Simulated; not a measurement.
# Co2As2O7, r2SCAN: a self-consistent calculation at fixed positions

Program: an electronic-structure code (development build), plane waves with its own PAW datasets. The cell is a known structure type with other elements put in, at an estimated volume. It was generated, and needn't be a real material.

## Input

Lengths are in Å, energies in eV and positions fractional. Keys for the starting density, mixing and convergence are left out.

```yaml
crystal:
  lattice:
    - [-4.659457, 0.0, 0.0]
    - [-0.745338, -4.390642, 3.337187]
    - [-0.745338, 4.390642, 3.337187]
  atoms:
    - { symbol: Co, position: [0.5, 0.3074, 0.6926] }
    - { symbol: Co, position: [0.5, 0.6926, 0.3074] }
    - { symbol: As, position: [0.088, 0.213, 0.213] }
    - { symbol: As, position: [0.912, 0.787, 0.787] }
    - { symbol: O, position: [0.786, 0.369, 0.369] }
    - { symbol: O, position: [0.214, 0.631, 0.631] }
    - { symbol: O, position: [0.272, 0.077, 0.373] }
    - { symbol: O, position: [0.728, 0.627, 0.923] }
    - { symbol: O, position: [0.728, 0.923, 0.627] }
    - { symbol: O, position: [0.272, 0.373, 0.077] }
    - { symbol: O, position: [0.0, 0.0, 0.0] }
kpoints:
  mp_grid: { grid: [4, 4, 4], shift: [0.0, 0.0, 0.0] }
magnetization:
  spin_polarized: false
scf:
  occupations: { method: fermi_dirac, width: 0.0675 }
  lower_state_search: "off"
hamiltonian:
  pseudopotentials: { kind: paw }
  xc: r2scan
basis:
  ecutwfc: 500
```

## Result

- Free energy: -23960.7477 eV per cell, -2178.2498 eV per atom (its zero depends on the PAW datasets)
- Energy extrapolated to zero smearing: -23960.6600 eV per cell
- Valence electrons: 106
- k-points at the start of the run: 24
- Spin: not polarised

Electrons near each atom are the smooth valence density's integral over a sphere (radii in Å: Co 1.39, As 1.40, O 0.95). The spheres may overlap, only waves up to 11 Å⁻¹ are summed, and the values aren't ionic charges.

| Atom | Electrons |
|---|---|
| Co 1 | 15.90 |
| Co 2 | 15.90 |
| As 3 | 18.66 |
| As 4 | 18.66 |
| O 5 | 5.94 |
| O 6 | 5.94 |
| O 7 | 5.93 |
| O 8 | 5.93 |
| O 9 | 5.93 |
| O 10 | 5.93 |
| O 11 | 6.22 |

Long-wave Fourier components of the smooth valence density, as its integral over the cell times exp(-iG·r), in electrons:

| h k l | d, Å | Re | Im |
|---|---|---|---|
| 0 0 1 | 5.314 | -4.79 | 0.00 |
| 0 1 0 | 5.314 | -4.79 | 0.00 |
| 1 0 0 | 4.547 | -3.87 | 0.00 |
| 0 1 -1 | 4.391 | 11.8 | 0.00 |
| 1 0 1 | 3.796 | 1.27 | 0.00 |
| 1 1 0 | 3.796 | 1.27 | 0.00 |
| 0 1 1 | 3.337 | -6.74 | 0.00 |
| 1 0 -1 | 3.192 | 30.6 | 0.00 |
| 1 -1 0 | 3.192 | 30.6 | 0.00 |
| 1 1 -1 | 3.159 | 43.6 | 0.00 |
| 1 -1 1 | 3.159 | 43.6 | 0.00 |
| 1 1 1 | 3.023 | -52.1 | 0.00 |
| 0 1 -2 | 2.681 | 21.0 | 0.00 |
| 0 2 -1 | 2.681 | 21.0 | 0.00 |

This state isn't known to be the ground state.
